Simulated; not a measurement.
# Sn2Zr6, a composed functional: a self-consistent calculation at fixed positions

Program: an electronic-structure code (development build), plane waves with its own PAW datasets. The cell is a known structure type with other elements put in, at an estimated volume, with no exact symmetry. It was generated, and needn't be a real material.

## Input

Lengths are in Å, energies in eV and positions fractional. Keys for the starting density, mixing and convergence are left out.

```yaml
crystal:
  lattice:
    - [5.99348951, -0.03414209, -0.08254475]
    - [-0.03414209, 5.80789158, 0.03004223]
    - [-0.08254475, 0.03004223, 5.89987667]
  atoms:
    - { symbol: Sn, position: [0.051664, 0.997358, 0.086099] }
    - { symbol: Sn, position: [0.46973, 0.496111, 0.486584] }
    - { symbol: Zr, position: [0.253417, 0.004596, 0.467755] }
    - { symbol: Zr, position: [0.548671, 0.780233, 0.018039] }
    - { symbol: Zr, position: [0.758128, 0.015261, 0.475261] }
    - { symbol: Zr, position: [0.446569, 0.270748, 0.980622] }
    - { symbol: Zr, position: [0.047091, 0.485079, 0.690823] }
    - { symbol: Zr, position: [0.974603, 0.445901, 0.213814] }
kpoints:
  mp_grid: { grid: [2, 2, 2], shift: [0, 0, 0] }
magnetization:
  spin_polarized: false
scf:
  occupations: { method: fermi_dirac, width: 0.0351 }
hamiltonian:
  pseudopotentials: { kind: paw }
  xc: { preset: r2scan0, exx: 0.317 }
basis:
  ecutwfc: 500
```

## Result

The hybrid ran on the mesh above. Its free energy and density were then corrected to a 3×3×3 mesh, by adding the change that an r2SCAN run showed between the two meshes.

- Free energy: -37241.3615 eV per cell, -4655.1702 eV per atom (its zero depends on the PAW datasets)
- Valence electrons: 100
- k-points at the start of the run: 8
- Spin: not polarised

Electrons near each atom are the smooth valence density's integral over a sphere (radii in Å: Sn 1.40, Zr 1.40). The spheres may overlap, only waves up to 11 Å⁻¹ are summed, and the values aren't ionic charges.

| Atom | Electrons |
|---|---|
| Sn 1 | 12.54 |
| Sn 2 | 12.31 |
| Zr 3 | 10.03 |
| Zr 4 | 9.81 |
| Zr 5 | 9.86 |
| Zr 6 | 9.89 |
| Zr 7 | 9.87 |
| Zr 8 | 9.93 |

Long-wave Fourier components of the smooth valence density, as its integral over the cell times exp(-iG·r), in electrons:

| h k l | d, Å | Re | Im |
|---|---|---|---|
| 1 0 0 | 5.992 | 0.35 | -7.77 |
| 0 0 1 | 5.898 | -2.84 | -11.1 |
| 0 1 0 | 5.807 | 1.15 | -5.62 |
| 1 0 -1 | 4.263 | 0.22 | 4.96 |
| 1 -1 0 | 4.194 | 8.85 | 3.53 |
| 0 1 1 | 4.159 | 4.84 | -6.77 |
| 1 1 0 | 4.146 | 0.33 | -2.48 |
| 1 0 1 | 4.146 | 3.93 | -4.86 |
| 0 1 -1 | 4.117 | 5.11 | 8.64 |
| 1 -1 -1 | 3.462 | 4.69 | -0.02 |
| 1 1 -1 | 3.411 | 2.02 | 0.65 |
| 1 -1 1 | 3.376 | 1.72 | -8.20 |
| 1 1 1 | 3.373 | -12.9 | -10.2 |
| 2 0 0 | 2.996 | 22.4 | -2.32 |

This state isn't known to be the ground state.
